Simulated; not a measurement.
# S2Cr2Se, r2SCAN with spin-orbit coupling: a self-consistent calculation at fixed positions

Program: an electronic-structure code (development build), plane waves with its own PAW datasets. The cell is a crystal's, with a point defect. It was generated, and needn't be a real material.

## Input

Lengths are in Å, energies in eV and positions fractional. Keys for the starting density, mixing and convergence are left out.

```yaml
crystal:
  lattice:
    - [2.001255, 3.474099, -0.001089]
    - [-1.987504, 3.46616, 0.014012]
    - [-0.024543, 0.012127, 6.530487]
  atoms:
    - { symbol: S, position: [0.336708, 0.29038, 0.256489] }
    - { symbol: S, position: [0.605569, 0.715401, 0.727525] }
    - { symbol: Cr, position: [0.97252, 0.985273, 0.978641], spin: 3, spin_axis: [0.48948, -0.31822, 0.81188] }
    - { symbol: Cr, position: [0.048352, 0.965856, 0.500701], spin: 3, spin_axis: [0.48948, -0.31822, 0.81188] }
    - { symbol: Se, position: [0.677054, 0.647329, 0.200109] }
kpoints:
  mp_grid: { grid: [5, 5, 3], shift: [0.0, 0.5, 0.0] }
magnetization:
  noncollinear: true
  spin_orbit: true
scf:
  occupations: { method: fermi_dirac }
hamiltonian:
  pseudopotentials: { kind: paw_fr }
  xc: r2scan
basis:
  ecutwfc: 500
```

## Result

- Free energy: -14047.7801 eV per cell, -2809.5560 eV per atom (its zero depends on the PAW datasets)
- Energy extrapolated to zero smearing: -14047.7355 eV per cell
- Valence electrons: 56
- k-points at the start of the run: 75
- Spin: spinor wavefunctions
- Total spin moment of the cell: about (3.9, -2.5, 6.4) μB

Electrons near each atom are the smooth valence density's integral over a sphere (radii in Å: S 1.32, Cr 1.40, Se 1.40). The spheres may overlap, only waves up to 11 Å⁻¹ are summed, and the values aren't ionic charges. The spin moments are the program's own, under a smooth weight round each atom that overlaps its neighbours', so an atom can show some of a neighbour's spin and they needn't add up to the total.

| Atom | Electrons | Spin moment (x, y, z), μB |
|---|---|---|
| S 1 | 5.60 | -0.03, 0.02, -0.06 |
| S 2 | 5.30 | -0.03, 0.02, -0.05 |
| Cr 3 | 12.92 | 1.73, -1.12, 2.87 |
| Cr 4 | 12.89 | 1.71, -1.11, 2.83 |
| Se 5 | 15.40 | -0.06, 0.04, -0.09 |

Long-wave Fourier components of the smooth valence density, as its integral over the cell times exp(-iG·r), in electrons:

| h k l | d, Å | Re | Im |
|---|---|---|---|
| 0 0 1 | 6.530 | 3.44 | -12.0 |
| 1 1 0 | 3.470 | 11.0 | -9.47 |
| 1 0 0 | 3.464 | 10.3 | 8.54 |
| 0 1 0 | 3.452 | 11.5 | 12.6 |
| 0 0 2 | 3.265 | 4.31 | -4.82 |
| 1 1 1 | 3.069 | -6.94 | 7.29 |
| 1 0 -1 | 3.066 | -6.12 | 2.31 |
| 0 1 1 | 3.063 | 1.20 | 8.96 |
| 1 1 -1 | 3.060 | 3.68 | -6.06 |
| 1 0 1 | 3.054 | 4.35 | 12.5 |
| 0 1 -1 | 3.042 | -4.84 | -6.34 |
| 1 1 2 | 2.382 | 14.6 | 12.6 |
| 0 1 2 | 2.382 | 25.2 | 1.87 |
| 1 0 -2 | 2.382 | 15.5 | -11.9 |

This state isn't known to be the ground state.
